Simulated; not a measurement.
# Ce2Sn2Co2, r2SCAN: a self-consistent calculation at fixed positions

Program: an electronic-structure code (development build), plane waves with its own PAW datasets. The cell is a known structure type with other elements put in, then strained and with its atoms displaced. It was generated, and needn't be a real material.

## Input

Lengths are in Å, energies in eV and positions fractional. Keys for the starting density, mixing and convergence are left out.

```yaml
crystal:
  lattice:
    - [2.279388, 3.990405, 0.060568]
    - [-2.302775, 4.003908, 0.022331]
    - [0.062415, 0.078125, 7.540473]
  atoms:
    - { symbol: Ce, position: [0.03032, 0.008292, 0.015029] }
    - { symbol: Ce, position: [0.075406, 0.950768, 0.521702] }
    - { symbol: Sn, position: [0.65609, 0.668887, 0.770753] }
    - { symbol: Sn, position: [0.380949, 0.259541, 0.345133] }
    - { symbol: Co, position: [0.69646, 0.697409, 0.213147] }
    - { symbol: Co, position: [0.281547, 0.318197, 0.708163] }
kpoints:
  mp_grid: { grid: [5, 5, 3], shift: [0.0, 0.5, 0.0] }
magnetization:
  spin_polarized: false
scf:
  occupations: { method: fermi_dirac, width: 0.0142 }
  lower_state_search: standard
hamiltonian:
  pseudopotentials: { kind: paw }
  xc: r2scan
basis:
  ecutwfc: 500
```

## Result

- Free energy: -35519.8547 eV per cell, -5919.9758 eV per atom (its zero depends on the PAW datasets)
- Energy extrapolated to zero smearing: -35519.8510 eV per cell
- Valence electrons: 86
- k-points at the start of the run: 38
- Spin: not polarised

Electrons near each atom are the smooth valence density's integral over a sphere (radii in Å: Ce 1.40, Sn 1.40, Co 1.39). The spheres may overlap, only waves up to 11 Å⁻¹ are summed, and the values aren't ionic charges.

| Atom | Electrons |
|---|---|
| Ce 1 | 9.27 |
| Ce 2 | 9.45 |
| Sn 3 | 12.47 |
| Sn 4 | 12.51 |
| Co 5 | 16.44 |
| Co 6 | 16.65 |

Long-wave Fourier components of the smooth valence density, as its integral over the cell times exp(-iG·r), in electrons:

| h k l | d, Å | Re | Im |
|---|---|---|---|
| 0 0 1 | 7.538 | -5.95 | 2.39 |
| 1 1 0 | 3.997 | -20.7 | -4.43 |
| 0 1 0 | 3.986 | -3.02 | 0.96 |
| 1 0 0 | 3.964 | -8.03 | -3.38 |
| 0 0 2 | 3.769 | -25.4 | -4.62 |
| 1 1 1 | 3.562 | 1.45 | -8.95 |
| 1 0 1 | 3.545 | 16.2 | 15.1 |
| 0 1 -1 | 3.529 | -8.10 | 15.5 |
| 0 1 1 | 3.517 | 9.01 | 5.42 |
| 1 1 -1 | 3.501 | 4.83 | -10.2 |
| 1 0 -1 | 3.474 | -9.57 | 9.97 |
| 1 1 2 | 2.771 | 25.6 | 5.50 |
| 1 0 2 | 2.766 | 20.4 | -11.5 |
| 0 1 -2 | 2.744 | 13.5 | -4.56 |

This state isn't known to be the ground state.
